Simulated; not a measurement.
# S8Hg3K2, PBE: a self-consistent calculation at fixed positions

Program: an electronic-structure code (development build), plane waves with its own PAW datasets. The cell is a known structure type with other elements put in, then strained and with its atoms displaced. It was generated, and needn't be a real material.

## Input

Lengths are in Å, energies in eV and positions fractional. Keys for the starting density, mixing and convergence are left out.

```yaml
crystal:
  lattice:
    - [6.480376, 0.001313, -0.087598]
    - [3.238277, -9.307558, 0.035284]
    - [2.156154, 0.053682, -6.212034]
  atoms:
    - { symbol: S, position: [0.720674, 0.388994, 0.066335] }
    - { symbol: S, position: [0.104931, 0.612242, 0.072284] }
    - { symbol: Hg, position: [0.315852, 0.383843, 0.20979] }
    - { symbol: Hg, position: [0.710184, 0.606017, 0.216671] }
    - { symbol: Hg, position: [0.623072, 0.005143, 0.132818] }
    - { symbol: K, position: [0.740979, 0.247691, 0.570943] }
    - { symbol: K, position: [0.981562, 0.754414, 0.570988] }
    - { symbol: S, position: [0.983848, 0.006586, 0.898777] }
    - { symbol: S, position: [0.506126, 0.005946, 0.494901] }
    - { symbol: S, position: [0.318467, 0.19615, 0.01087] }
    - { symbol: S, position: [0.511051, 0.804039, 0.014801] }
    - { symbol: S, position: [0.166603, 0.387123, 0.570203] }
    - { symbol: S, position: [0.558966, 0.607536, 0.565383] }
kpoints:
  mp_grid: { grid: [3, 2, 3], shift: [0.0, 0.5, 0.0] }
magnetization:
  spin_polarized: false
scf:
  occupations: { method: fermi_dirac }
  lower_state_search: "off"
hamiltonian:
  pseudopotentials: { kind: paw }
  xc: pbe
basis:
  ecutwfc: 420
```

## Result

- Free energy: -51727.9150 eV per cell, -3979.0704 eV per atom (its zero depends on the PAW datasets)
- Energy extrapolated to zero smearing: -51727.6418 eV per cell
- Valence electrons: 126
- k-points at the start of the run: 9
- Spin: not polarised

Electrons near each atom are the smooth valence density's integral over a sphere (radii in Å: S 1.32, Hg 1.40, K 1.40). The spheres may overlap, only waves up to 11 Å⁻¹ are summed, and the values aren't ionic charges.

| Atom | Electrons |
|---|---|
| S 1 | 5.17 |
| S 2 | 5.16 |
| Hg 3 | 18.88 |
| Hg 4 | 18.93 |
| Hg 5 | 18.84 |
| K 6 | 7.80 |
| K 7 | 7.80 |
| S 8 | 5.08 |
| S 9 | 5.18 |
| S 10 | 5.15 |
| S 11 | 5.06 |
| S 12 | 5.18 |
| S 13 | 5.27 |

Long-wave Fourier components of the smooth valence density, as its integral over the cell times exp(-iG·r), in electrons:

| h k l | d, Å | Re | Im |
|---|---|---|---|
| 0 1 0 | 9.307 | -11.9 | -2.08 |
| 0 0 1 | 6.182 | 15.2 | -38.7 |
| 1 1 0 | 5.800 | -23.8 | 16.6 |
| 1 0 0 | 5.782 | -22.7 | 17.1 |
| 0 1 -1 | 5.190 | 8.00 | -15.9 |
| 1 0 1 | 5.151 | -2.93 | 24.0 |
| 1 1 1 | 5.123 | -2.75 | 26.1 |
| 0 1 1 | 5.109 | 6.69 | 14.0 |
| 0 2 0 | 4.654 | 13.1 | -1.11 |
| 1 2 0 | 4.359 | 11.3 | 7.83 |
| 1 -1 0 | 4.336 | 9.85 | 3.94 |
| 1 -1 1 | 4.070 | 6.52 | -6.46 |
| 1 2 1 | 4.029 | 11.4 | -8.27 |
| 0 2 -1 | 3.749 | 15.9 | 18.3 |

This state isn't known to be the ground state.
